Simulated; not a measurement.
# H6Cs2Be2, r2SCAN: a self-consistent calculation at fixed positions

Program: an electronic-structure code (development build), plane waves with its own PAW datasets. The cell is strained, with displaced atoms. It was generated, and needn't be a real material.

## Input

Lengths are in Å, energies in eV and positions fractional. Keys for the starting density, mixing and convergence are left out.

```yaml
crystal:
  lattice:
    - [5.027029, 0.084192, -0.029373]
    - [0.09805, 6.061742, 0.026224]
    - [-2.430185, -0.007012, 7.481798]
  atoms:
    - { symbol: H, position: [0.90673, 0.262606, 0.638117] }
    - { symbol: H, position: [0.114598, 0.736322, 0.353752] }
    - { symbol: Cs, position: [0.178042, 0.726186, 0.758318] }
    - { symbol: Cs, position: [0.809783, 0.244252, 0.230666] }
    - { symbol: H, position: [0.681746, 0.458693, 0.823653] }
    - { symbol: H, position: [0.307368, 0.958548, 0.174897] }
    - { symbol: H, position: [0.295898, 0.579453, 0.167363] }
    - { symbol: H, position: [0.694964, 0.048688, 0.827119] }
    - { symbol: Be, position: [0.754323, 0.271241, 0.742943] }
    - { symbol: Be, position: [0.244572, 0.75508, 0.255032] }
kpoints:
  mp_grid: { grid: [4, 3, 3], shift: [0.5, 0.5, 0.0] }
magnetization:
  spin_polarized: false
scf:
  occupations: { method: fermi_dirac }
  lower_state_search: "off"
hamiltonian:
  pseudopotentials: { kind: paw }
  xc: r2scan
basis:
  ecutwfc: 500
```

## Result

- Free energy: -11655.1438 eV per cell, -1165.5144 eV per atom (its zero depends on the PAW datasets)
- Energy extrapolated to zero smearing: -11655.1438 eV per cell
- Valence electrons: 28
- k-points at the start of the run: 18
- Spin: not polarised

Electrons near each atom are the smooth valence density's integral over a sphere (radii in Å: H 0.66, Cs 1.40, Be 1.31). The spheres may overlap, only waves up to 11 Å⁻¹ are summed, and the values aren't ionic charges.

| Atom | Electrons |
|---|---|
| H 1 | 0.75 |
| H 2 | 0.80 |
| Cs 3 | 6.68 |
| Cs 4 | 6.68 |
| H 5 | 0.71 |
| H 6 | 0.68 |
| H 7 | 0.73 |
| H 8 | 0.65 |
| Be 9 | 2.21 |
| Be 10 | 2.53 |

Long-wave Fourier components of the smooth valence density, as its integral over the cell times exp(-iG·r), in electrons:

| h k l | d, Å | Re | Im |
|---|---|---|---|
| 0 0 1 | 7.467 | 1.85 | 0.02 |
| 0 1 0 | 6.059 | -0.94 | 0.16 |
| 1 0 0 | 4.770 | 4.81 | -0.03 |
| 1 0 -1 | 4.755 | -4.84 | 0.02 |
| 0 1 1 | 4.726 | -5.90 | -1.53 |
| 0 1 -1 | 4.684 | 6.04 | 1.06 |
| 1 1 0 | 3.812 | 11.7 | 0.78 |
| 1 1 -1 | 3.793 | 3.51 | 0.68 |
| 0 0 2 | 3.734 | -12.8 | -0.68 |
| 1 -1 -1 | 3.691 | -2.53 | -0.11 |
| 1 -1 0 | 3.687 | -12.0 | 0.33 |
| 1 0 1 | 3.546 | 0.37 | 0.46 |
| 1 0 -2 | 3.528 | -2.41 | 0.34 |
| 0 1 2 | 3.192 | -1.50 | -0.26 |

This state isn't known to be the ground state.
